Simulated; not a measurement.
# Rh2Ti2, a composed functional: a self-consistent calculation at fixed positions

Program: an electronic-structure code (development build), plane waves with its own PAW datasets. The cell is strained, with displaced atoms. It was generated, and needn't be a real material.

## Input

Lengths are in Å, energies in eV and positions fractional. Keys for the starting density, mixing and convergence are left out.

```yaml
crystal:
  lattice:
    - [4.152921, -0.002824, 0.003145]
    - [-0.002824, 4.158187, -0.019978]
    - [0.002528, -0.016057, 3.352232]
  atoms:
    - { symbol: Rh, position: [0.01306, 0.994187, 0.971966] }
    - { symbol: Ti, position: [0.988738, 0.532943, 0.541151] }
    - { symbol: Ti, position: [0.521395, 0.999146, 0.4522] }
    - { symbol: Rh, position: [0.501322, 0.49555, 0.026192] }
kpoints:
  mp_grid: { grid: [4, 4, 5], shift: [0.0, 0.5, 0.0] }
magnetization:
  spin_polarized: false
scf:
  occupations: { method: fermi_dirac }
  lower_state_search: "off"
hamiltonian:
  pseudopotentials: { kind: paw }
  xc: { exchange: rpw86, correlation: lda }
basis:
  ecutwfc: 420
```

## Result

- Free energy: -18083.6449 eV per cell, -4520.9112 eV per atom (its zero depends on the PAW datasets)
- Energy extrapolated to zero smearing: -18083.5658 eV per cell
- Valence electrons: 58
- k-points at the start of the run: 40
- Spin: not polarised

Electrons near each atom are the smooth valence density's integral over a sphere (radii in Å: Rh 1.40, Ti 1.40). The spheres may overlap, only waves up to 11 Å⁻¹ are summed, and the values aren't ionic charges.

| Atom | Electrons |
|---|---|
| Rh 1 | 16.56 |
| Ti 2 | 11.26 |
| Ti 3 | 11.23 |
| Rh 4 | 16.54 |

Long-wave Fourier components of the smooth valence density, as its integral over the cell times exp(-iG·r), in electrons:

| h k l | d, Å | Re | Im |
|---|---|---|---|
| 0 1 0 | 4.158 | 0.19 | 2.04 |
| 1 0 0 | 4.153 | 0.02 | 0.89 |
| 0 0 1 | 3.352 | 7.76 | -0.19 |
| 1 -1 0 | 2.940 | 7.02 | -2.64 |
| 1 1 0 | 2.936 | 6.86 | 1.66 |
| 0 1 -1 | 2.622 | 0.36 | -0.90 |
| 1 0 1 | 2.610 | 0.12 | 4.86 |
| 1 0 -1 | 2.607 | -0.46 | -8.77 |
| 0 1 1 | 2.598 | -0.51 | -1.59 |
| 1 -1 1 | 2.219 | 26.2 | -0.12 |
| 1 1 -1 | 2.215 | 25.6 | -1.89 |
| 1 1 1 | 2.203 | 25.6 | -1.27 |
| 1 -1 -1 | 2.202 | 24.5 | -0.79 |
| 0 2 0 | 2.079 | 23.9 | -1.07 |

This state isn't known to be the ground state.
